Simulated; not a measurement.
# Er2As2, PBE +U: a self-consistent calculation at fixed positions

Program: an electronic-structure code (development build), plane waves with its own PAW datasets. The cell is a known structure type with other elements put in, at an estimated volume. It was generated, and needn't be a real material.

## Input

Lengths are in Å, energies in eV and positions fractional. Keys for the starting density, mixing and convergence are left out.

```yaml
crystal:
  lattice:
    - [5.69733397, 2.84866698, 2.84866698]
    - [2.84866698, 5.69733397, 2.84866698]
    - [2.84866698, 2.84866698, 5.69733397]
  atoms:
    - { symbol: Er, position: [0.0, 0.0, 0.0], spin: 3.0 }
    - { symbol: Er, position: [0.5, 0.5, 0.5], spin: -3.0 }
    - { symbol: As, position: [0.25, 0.25, 0.25] }
    - { symbol: As, position: [0.75, 0.75, 0.75] }
kpoints:
  mp_grid: { grid: [5, 5, 5], shift: [0.5, 0.5, 0.5] }
magnetization:
  spin_polarized: true
scf:
  occupations: { method: fermi_dirac }
hamiltonian:
  pseudopotentials: { kind: paw }
  xc: pbe
  hubbard:
    projectors: all-electron-ortho-atomic
    sites: [{ species: Er, l: f, u_eff: 6.45 }]
basis:
  ecutwfc: 420
```

## Result

- Free energy: -33891.1298 eV per cell, -8472.7824 eV per atom (its zero depends on the PAW datasets)
- Energy extrapolated to zero smearing: -33891.1209 eV per cell
- Valence electrons: 74
- k-points at the start of the run: 63 (the crystal's symmetry wasn't imposed)
- Spin: collinear
- Total spin moment of the cell: about 0.0 μB

Electrons near each atom are the smooth valence density's integral over a sphere (radii in Å: Er 1.40, As 1.40). The spheres may overlap, only waves up to 11 Å⁻¹ are summed, and the values aren't ionic charges. The spin moments are the program's own, from other spheres that don't overlap.

| Atom | Electrons | Spin moment, μB |
|---|---|---|
| Er 1 | 19.81 | 3.01 |
| Er 2 | 19.81 | -3.01 |
| As 3 | 14.30 | 0.00 |
| As 4 | 14.30 | 0.00 |

Long-wave Fourier components of the smooth valence density, as its integral over the cell times exp(-iG·r), in electrons:

| h k l | d, Å | Re | Im |
|---|---|---|---|
| 0 1 1 | 3.289 | 8.86 | 0.00 |
| 1 0 1 | 3.289 | 8.86 | 0.00 |
| 1 1 0 | 3.289 | 8.86 | 0.00 |
| 2 2 2 | 3.289 | 8.86 | 0.00 |
| 1 1 2 | 2.849 | 47.2 | 0.00 |
| 1 2 1 | 2.849 | 47.2 | 0.00 |
| 2 1 1 | 2.849 | 47.2 | 0.00 |
| 0 1 -1 | 2.014 | 34.6 | 0.00 |
| 1 0 -1 | 2.014 | 34.6 | 0.00 |
| 1 -1 0 | 2.014 | 34.6 | 0.00 |
| 2 3 3 | 2.014 | 34.6 | 0.00 |
| 3 3 2 | 2.014 | 34.6 | 0.00 |
| 3 2 3 | 2.014 | 34.6 | 0.00 |
| 0 0 2 | 1.718 | 4.62 | 0.00 |

This state isn't known to be the ground state. An open f shell has many self-consistent states, and a run often ends in a higher one.
